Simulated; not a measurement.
# TbCo2, r2SCANh: a self-consistent calculation at fixed positions

Program: an electronic-structure code (development build), plane waves with its own PAW datasets. The cell is a known structure type with other elements put in, at an estimated volume. It was generated, and needn't be a real material.

## Input

Lengths are in Å, energies in eV and positions fractional. Keys for the starting density, mixing and convergence are left out.

```yaml
crystal:
  lattice:
    - [0.0, 2.857803, 2.857803]
    - [2.857803, 0.0, 2.857803]
    - [2.857803, 2.857803, 0.0]
  atoms:
    - { symbol: Tb, position: [0.0, 0.0, 0.0] }
    - { symbol: Co, position: [0.25, 0.25, 0.25] }
    - { symbol: Co, position: [0.75, 0.75, 0.75] }
kpoints:
  mp_grid: { grid: [3, 3, 3], shift: [0, 0, 0] }
magnetization:
  spin_polarized: false
scf:
  occupations: { method: methfessel_paxton, width: 0.0536 }
hamiltonian:
  pseudopotentials: { kind: paw }
  xc: r2scanh
basis:
  ecutwfc: 500
```

## Result

The hybrid ran on the mesh above. Its free energy and density were then corrected to a 6×6×6 mesh, by adding the change that an r2SCAN run showed between the two meshes.

- Free energy: -20205.9345 eV per cell, -6735.3115 eV per atom (its zero depends on the PAW datasets)
- Valence electrons: 53
- Spin: not polarised

Electrons near each atom are the smooth valence density's integral over a sphere (radii in Å: Tb 1.40, Co 1.39). The spheres may overlap, only waves up to 11 Å⁻¹ are summed, and the values aren't ionic charges.

| Atom | Electrons |
|---|---|
| Tb 1 | 17.48 |
| Co 2 | 16.88 |
| Co 3 | 16.88 |

Long-wave Fourier components of the smooth valence density, as its integral over the cell times exp(-iG·r), in electrons:

| h k l | d, Å | Re | Im |
|---|---|---|---|
| 1 1 1 | 3.300 | 12.4 | 0.00 |
| 0 0 1 | 3.300 | 12.4 | 0.00 |
| 0 1 0 | 3.300 | 12.4 | 0.00 |
| 1 0 0 | 3.300 | 12.4 | 0.00 |
| 0 1 1 | 2.858 | -13.5 | 0.00 |
| 1 0 1 | 2.858 | -13.5 | 0.00 |
| 1 1 0 | 2.858 | -13.5 | 0.00 |
| 0 1 -1 | 2.021 | 27.1 | 0.00 |
| 1 0 -1 | 2.021 | 27.1 | 0.00 |
| 1 1 2 | 2.021 | 27.1 | 0.00 |
| 1 2 1 | 2.021 | 27.1 | 0.00 |
| 1 -1 0 | 2.021 | 27.1 | 0.00 |
| 2 1 1 | 2.021 | 27.1 | 0.00 |
| 0 1 2 | 1.723 | 5.97 | 0.00 |

This state isn't known to be the ground state.
